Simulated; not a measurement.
# Au2SrY2, r2SCAN: a self-consistent calculation at fixed positions

Program: an electronic-structure code (development build), plane waves with its own PAW datasets. The cell is a known structure type with other elements put in, at an estimated volume. It was generated, and needn't be a real material.

## Input

Lengths are in Å, energies in eV and positions fractional. Keys for the starting density, mixing and convergence are left out.

```yaml
crystal:
  lattice:
    - [0.0, 4.665451, 0.0]
    - [4.665451, 0.0, 0.0]
    - [2.332725, 2.332725, -5.412777]
  atoms:
    - { symbol: Au, position: [0.75, 0.25, 0.5] }
    - { symbol: Au, position: [0.25, 0.75, 0.5] }
    - { symbol: Sr, position: [0.0, 0.0, 0.0] }
    - { symbol: "Y", position: [0.363, 0.363, 0.274] }
    - { symbol: "Y", position: [0.637, 0.637, 0.726] }
kpoints:
  mp_grid: { grid: [4, 4, 4], shift: [0.0, 0.0, 0.5] }
magnetization:
  spin_polarized: false
scf:
  occupations: { method: fermi_dirac, width: 0.0532 }
  lower_state_search: "off"
hamiltonian:
  pseudopotentials: { kind: paw }
  xc: r2scan
basis:
  ecutwfc: 500
```

## Result

- Free energy: -37601.3555 eV per cell, -7520.2711 eV per atom (its zero depends on the PAW datasets)
- Energy extrapolated to zero smearing: -37601.3239 eV per cell
- Valence electrons: 70
- k-points at the start of the run: 11
- Spin: not polarised

Electrons near each atom are the smooth valence density's integral over a sphere (radii in Å: Au 1.40, Sr 1.40, Y 1.40). The spheres may overlap, only waves up to 11 Å⁻¹ are summed, and the values aren't ionic charges.

| Atom | Electrons |
|---|---|
| Au 1 | 18.20 |
| Au 2 | 18.20 |
| Sr 3 | 8.06 |
| Y 4 | 9.29 |
| Y 5 | 9.29 |

Long-wave Fourier components of the smooth valence density, as its integral over the cell times exp(-iG·r), in electrons:

| h k l | d, Å | Re | Im |
|---|---|---|---|
| 0 0 1 | 5.413 | -27.6 | 0.00 |
| 0 1 0 | 4.285 | -3.04 | 0.00 |
| 0 1 1 | 4.285 | -3.04 | 0.00 |
| 1 0 0 | 4.285 | -3.04 | 0.00 |
| 1 0 1 | 4.285 | -3.04 | 0.00 |
| 1 1 1 | 3.299 | -8.74 | 0.00 |
| 1 -1 0 | 3.299 | -8.74 | 0.00 |
| 0 1 2 | 2.854 | 12.8 | 0.00 |
| 0 1 -1 | 2.854 | 12.8 | 0.00 |
| 1 0 2 | 2.854 | 12.8 | 0.00 |
| 1 0 -1 | 2.854 | 12.8 | 0.00 |
| 1 1 0 | 2.817 | 24.7 | 0.00 |
| 1 1 2 | 2.817 | 24.7 | 0.00 |
| 1 -1 1 | 2.817 | 24.7 | 0.00 |

This state isn't known to be the ground state.
